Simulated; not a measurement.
# Ho2Si4Co, PBE: a self-consistent calculation at fixed positions

Program: an electronic-structure code (development build), plane waves with its own PAW datasets. The cell is a crystal's, with a point defect. It was generated, and needn't be a real material.

## Input

Lengths are in Å, energies in eV and positions fractional. Keys for the starting density, mixing and convergence are left out.

```yaml
crystal:
  lattice:
    - [3.996522, -0.002027, 0.002645]
    - [2.0024, -8.14309, 0.001308]
    - [-0.002619, -7.0e-06, -3.944452]
  atoms:
    - { symbol: Ho, position: [0.126152, 0.782675, 0.73163] }
    - { symbol: Ho, position: [0.920128, 0.200841, 0.256846] }
    - { symbol: Si, position: [0.259529, 0.494354, 0.244971] }
    - { symbol: Si, position: [0.747714, 0.509784, 0.778935] }
    - { symbol: Si, position: [0.450612, 0.08636, 0.726269] }
    - { symbol: Si, position: [0.524889, 0.916905, 0.246116] }
    - { symbol: Co, position: [0.665397, 0.637853, 0.227394] }
kpoints:
  mp_grid: { grid: [5, 3, 5], shift: [0.5, 0.5, 0.0] }
magnetization:
  spin_polarized: false
scf:
  occupations: { method: fermi_dirac }
  lower_state_search: "off"
hamiltonian:
  pseudopotentials: { kind: paw }
  xc: pbe
basis:
  ecutwfc: 420
```

## Result

- Free energy: -30306.8837 eV per cell, -4329.5548 eV per atom (its zero depends on the PAW datasets)
- Energy extrapolated to zero smearing: -30306.2007 eV per cell
- Valence electrons: 75
- k-points at the start of the run: 38
- Spin: not polarised

Electrons near each atom are the smooth valence density's integral over a sphere (radii in Å: Ho 1.40, Si 1.40, Co 1.39). The spheres may overlap, only waves up to 11 Å⁻¹ are summed, and the values aren't ionic charges.

| Atom | Electrons |
|---|---|
| Ho 1 | 19.03 |
| Ho 2 | 18.97 |
| Si 3 | 3.40 |
| Si 4 | 3.63 |
| Si 5 | 3.41 |
| Si 6 | 3.59 |
| Co 7 | 17.39 |

Long-wave Fourier components of the smooth valence density, as its integral over the cell times exp(-iG·r), in electrons:

| h k l | d, Å | Re | Im |
|---|---|---|---|
| 0 1 0 | 8.142 | -1.52 | 12.9 |
| 0 2 0 | 4.071 | -24.4 | -17.2 |
| 0 0 1 | 3.944 | -0.34 | -14.2 |
| 1 1 0 | 3.882 | 16.4 | -15.9 |
| 1 0 0 | 3.880 | 13.9 | 8.20 |
| 0 1 1 | 3.550 | -19.5 | 7.84 |
| 0 1 -1 | 3.550 | 14.7 | -6.66 |
| 1 2 0 | 3.220 | -0.60 | 5.13 |
| 1 -1 0 | 3.217 | 0.76 | -0.32 |
| 0 2 1 | 2.833 | -21.2 | -1.31 |
| 0 2 -1 | 2.833 | 24.6 | -2.48 |
| 1 1 -1 | 2.769 | 23.7 | -7.50 |
| 1 0 -1 | 2.768 | -26.5 | -1.41 |
| 1 1 1 | 2.765 | -27.9 | 3.01 |

This state isn't known to be the ground state.
